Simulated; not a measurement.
# I6Lu2, r2SCAN: a self-consistent calculation at fixed positions

Program: an electronic-structure code (development build), plane waves with its own PAW datasets. The cell is a known structure type with other elements put in, then strained and with its atoms displaced. It was generated, and needn't be a real material.

## Input

Lengths are in Å, energies in eV and positions fractional. Keys for the starting density, mixing and convergence are left out.

```yaml
crystal:
  lattice:
    - [7.434602, -0.063266, -0.040362]
    - [-3.772091, 6.446079, -0.053459]
    - [-0.036793, -0.077514, 6.931094]
  atoms:
    - { symbol: I, position: [0.300716, 0.994933, 0.243417] }
    - { symbol: I, position: [0.325334, 0.331803, 0.739049] }
    - { symbol: I, position: [0.01487, 0.330477, 0.248997] }
    - { symbol: I, position: [0.650885, 0.986591, 0.752817] }
    - { symbol: I, position: [0.685709, 0.685456, 0.249604] }
    - { symbol: I, position: [0.026553, 0.709611, 0.750544] }
    - { symbol: Lu, position: [0.990907, 0.980301, 0.004568] }
    - { symbol: Lu, position: [0.015187, 0.019234, 0.506183] }
kpoints:
  mp_grid: { grid: [3, 3, 3], shift: [0.5, 0.0, 0.5] }
magnetization:
  spin_polarized: false
scf:
  occupations: { method: fermi_dirac }
  lower_state_search: "off"
hamiltonian:
  pseudopotentials: { kind: paw }
  xc: r2scan
basis:
  ecutwfc: 500
```

## Result

- Free energy: -74667.0944 eV per cell, -9333.3868 eV per atom (its zero depends on the PAW datasets)
- Energy extrapolated to zero smearing: -74667.0944 eV per cell
- Valence electrons: 152
- k-points at the start of the run: 14
- Spin: not polarised

Electrons near each atom are the smooth valence density's integral over a sphere (radii in Å: I 1.40, Lu 1.40). The spheres may overlap, only waves up to 11 Å⁻¹ are summed, and the values aren't ionic charges.

| Atom | Electrons |
|---|---|
| I 1 | 15.20 |
| I 2 | 15.16 |
| I 3 | 15.15 |
| I 4 | 15.11 |
| I 5 | 15.17 |
| I 6 | 15.19 |
| Lu 7 | 22.88 |
| Lu 8 | 22.85 |

Long-wave Fourier components of the smooth valence density, as its integral over the cell times exp(-iG·r), in electrons:

| h k l | d, Å | Re | Im |
|---|---|---|---|
| 0 0 1 | 6.929 | 0.05 | 0.21 |
| 1 -1 0 | 6.480 | 49.9 | -1.44 |
| 0 1 0 | 6.412 | 50.1 | 3.85 |
| 1 0 0 | 6.384 | 48.1 | -6.28 |
| 0 1 -1 | 4.761 | 2.47 | 3.90 |
| 1 0 -1 | 4.745 | -1.41 | 8.17 |
| 1 -1 1 | 4.737 | -1.49 | -4.49 |
| 1 -1 -1 | 4.728 | -1.10 | 0.00 |
| 0 1 1 | 4.654 | -0.07 | 7.96 |
| 1 0 1 | 4.647 | 2.00 | -0.76 |
| 1 -2 0 | 3.734 | 0.51 | -4.10 |
| 2 -1 0 | 3.717 | 4.16 | -3.68 |
| 1 1 0 | 3.679 | 3.92 | 0.31 |
| 0 0 2 | 3.465 | -31.2 | -4.73 |

This state isn't known to be the ground state.
